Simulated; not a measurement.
# SrFeO2, a composed functional: a self-consistent calculation at fixed positions

Program: an electronic-structure code (development build), plane waves with its own PAW datasets. The cell is strained, with displaced atoms. It was generated, and needn't be a real material.

## Input

Lengths are in Å, energies in eV and positions fractional. Keys for the starting density, mixing and convergence are left out.

```yaml
crystal:
  lattice:
    - [3.893428, 0.01497, 0.025094]
    - [0.01497, 3.83203, 0.056685]
    - [0.021848, 0.049352, 3.387925]
  atoms:
    - { symbol: Sr, position: [0.498383, 0.493235, 0.501438], spin: 0.0 }
    - { symbol: Fe, position: [0.009167, 0.00416, 0.006537], spin: 4.0 }
    - { symbol: O, position: [0.49674, 0.002794, 0.026804], spin: 0.0 }
    - { symbol: O, position: [0.018966, 0.485825, 0.98367], spin: 0.0 }
kpoints:
  mp_grid: { grid: [3, 3, 3], shift: [0, 0, 0] }
magnetization:
  spin_polarized: true
scf:
  occupations: { method: gaussian, width: 0.014 }
hamiltonian:
  pseudopotentials: { kind: paw }
  xc:
    exchange: hjs_pbesol
    correlation: pbesol
    exx: { coeff: 0.194, omega: 0.242 }
basis:
  ecutwfc: 420
```

## Result

The hybrid ran on the mesh above. Its free energy and density were then corrected to a 5×5×5 mesh, by adding the change that a PBEsol run showed between the two meshes.

- Free energy: -9087.7373 eV per cell, -2271.9343 eV per atom (its zero depends on the PAW datasets)
- Valence electrons: 38
- k-points at the start of the run: 14
- Spin: collinear
- Total spin moment of the cell: about 3.9 μB

Electrons near each atom are the smooth valence density's integral over a sphere (radii in Å: Sr 1.40, Fe 1.40, O 0.95). The spheres may overlap, only waves up to 11 Å⁻¹ are summed, and the values aren't ionic charges. The spin moments are the program's own, from other spheres that don't overlap.

| Atom | Electrons | Spin moment, μB |
|---|---|---|
| Sr 1 | 8.21 | -0.01 |
| Fe 2 | 16.15 | 3.29 |
| O 3 | 5.77 | 0.18 |
| O 4 | 5.78 | 0.18 |

Long-wave Fourier components of the smooth valence density, as its integral over the cell times exp(-iG·r), in electrons:

| h k l | d, Å | Re | Im |
|---|---|---|---|
| 1 0 0 | 3.893 | 6.57 | -1.52 |
| 0 1 0 | 3.831 | 6.67 | -1.15 |
| 0 0 1 | 3.387 | 16.3 | -0.76 |
| 1 1 0 | 2.741 | 6.32 | -0.59 |
| 1 -1 0 | 2.720 | 6.41 | 0.25 |
| 0 1 1 | 2.575 | 14.0 | -2.09 |
| 1 0 1 | 2.571 | 14.0 | -0.47 |
| 1 0 -1 | 2.539 | 13.8 | -1.74 |
| 0 1 -1 | 2.501 | 13.6 | 0.99 |
| 1 1 1 | 2.162 | -0.53 | -0.92 |
| 1 -1 -1 | 2.133 | -0.19 | 0.48 |
| 1 -1 1 | 2.109 | -0.31 | 0.24 |
| 1 1 -1 | 2.100 | -0.24 | -0.65 |
| 2 0 0 | 1.947 | 16.1 | -1.48 |

This state isn't known to be the ground state.
